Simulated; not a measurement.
# Pd, r2SCAN: a self-consistent calculation at fixed positions

Program: an electronic-structure code (development build), plane waves with its own PAW datasets. The cell is a known structure type with other elements put in, then strained and with its atoms displaced. It was generated, and needn't be a real material.

## Input

Lengths are in Å, energies in eV and positions fractional. Keys for the starting density, mixing and convergence are left out.

```yaml
crystal:
  lattice:
    - [0.005341, 1.964173, 1.972325]
    - [1.977532, -0.002751, 1.980416]
    - [1.968571, 1.963303, 0.00621]
  atoms:
    - { symbol: Pd, position: [0.084931, 0.007805, 0.945838] }
kpoints:
  mp_grid: { grid: [8, 8, 8], shift: [0.5, 0.5, 0.5] }
magnetization:
  spin_polarized: false
scf:
  occupations: { method: fermi_dirac }
  lower_state_search: "off"
hamiltonian:
  pseudopotentials: { kind: paw }
  xc: r2scan
basis:
  ecutwfc: 500
```

## Result

- Free energy: -6985.7657 eV per cell, -6985.7657 eV per atom (its zero depends on the PAW datasets)
- Energy extrapolated to zero smearing: -6985.7348 eV per cell
- Valence electrons: 18
- k-points at the start of the run: 256
- Spin: not polarised

Electrons near each atom are the smooth valence density's integral over a sphere (radii in Å: Pd 1.40). The spheres may overlap, only waves up to 11 Å⁻¹ are summed, and the values aren't ionic charges.

| Atom | Electrons |
|---|---|
| Pd 1 | 17.32 |

Long-wave Fourier components of the smooth valence density, as its integral over the cell times exp(-iG·r), in electrons:

| h k l | d, Å | Re | Im |
|---|---|---|---|
| 0 1 0 | 2.282 | 8.85 | -0.43 |
| 1 1 1 | 2.278 | 8.58 | -2.12 |
| 1 0 0 | 2.269 | 7.58 | -4.48 |
| 0 0 1 | 2.268 | 8.29 | 2.94 |
| 1 1 0 | 1.973 | 6.07 | -4.00 |
| 0 1 1 | 1.970 | 6.94 | 2.08 |
| 1 0 1 | 1.965 | 7.09 | -1.39 |
| 1 2 1 | 1.399 | 3.35 | -1.00 |
| 0 1 -1 | 1.393 | 3.20 | -1.31 |
| 1 -1 0 | 1.393 | 3.05 | -1.61 |
| 2 1 1 | 1.392 | 2.46 | -2.41 |
| 1 1 2 | 1.390 | 3.41 | 0.34 |
| 1 0 -1 | 1.389 | 2.20 | -2.63 |
| 1 2 0 | 1.192 | 1.60 | -1.17 |

This state isn't known to be the ground state.
